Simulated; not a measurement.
# Ru2Cu, LDA: a self-consistent calculation at fixed positions

Program: an electronic-structure code (development build), plane waves with its own PAW datasets. The cell is a known structure type with other elements put in, at an estimated volume. It was generated, and needn't be a real material.

## Input

Lengths are in Å, energies in eV and positions fractional. Keys for the starting density, mixing and convergence are left out.

```yaml
crystal:
  lattice:
    - [2.616368, 0.0, 0.0]
    - [0.0, 2.616368, 0.0]
    - [0.0, 0.0, 5.398224]
  atoms:
    - { symbol: Ru, position: [0.5, 0.5, 0.295] }
    - { symbol: Ru, position: [0.5, 0.5, 0.705] }
    - { symbol: Cu, position: [0.0, 0.0, 0.0] }
kpoints:
  mp_grid: { grid: [7, 7, 4], shift: [0.0, 0.0, 0.5] }
magnetization:
  spin_polarized: false
scf:
  occupations: { method: fermi_dirac }
  lower_state_search: "off"
hamiltonian:
  pseudopotentials: { kind: paw }
  xc: lda
basis:
  ecutwfc: 420
```

## Result

- Free energy: -18070.0674 eV per cell, -6023.3558 eV per atom (its zero depends on the PAW datasets)
- Energy extrapolated to zero smearing: -18070.0019 eV per cell
- Valence electrons: 51
- k-points at the start of the run: 20
- Spin: not polarised

Electrons near each atom are the smooth valence density's integral over a sphere (radii in Å: Ru 1.40, Cu 1.40). The spheres may overlap, only waves up to 11 Å⁻¹ are summed, and the values aren't ionic charges.

| Atom | Electrons |
|---|---|
| Ru 1 | 15.69 |
| Ru 2 | 15.69 |
| Cu 3 | 19.73 |

Long-wave Fourier components of the smooth valence density, as its integral over the cell times exp(-iG·r), in electrons:

| h k l | d, Å | Re | Im |
|---|---|---|---|
| 0 0 1 | 5.398 | 9.77 | 0.00 |
| 0 0 2 | 2.699 | -0.86 | 0.00 |
| 0 1 0 | 2.616 | -3.14 | 0.00 |
| 1 0 0 | 2.616 | -3.14 | 0.00 |
| 0 1 1 | 2.354 | 16.8 | 0.00 |
| 0 1 -1 | 2.354 | 16.8 | 0.00 |
| 1 0 1 | 2.354 | 16.8 | 0.00 |
| 1 0 -1 | 2.354 | 16.8 | 0.00 |
| 0 1 2 | 1.879 | 19.4 | 0.00 |
| 0 1 -2 | 1.879 | 19.4 | 0.00 |
| 1 0 2 | 1.879 | 19.4 | 0.00 |
| 1 0 -2 | 1.879 | 19.4 | 0.00 |
| 1 1 0 | 1.850 | 20.6 | 0.00 |
| 1 -1 0 | 1.850 | 20.6 | 0.00 |

This state isn't known to be the ground state.
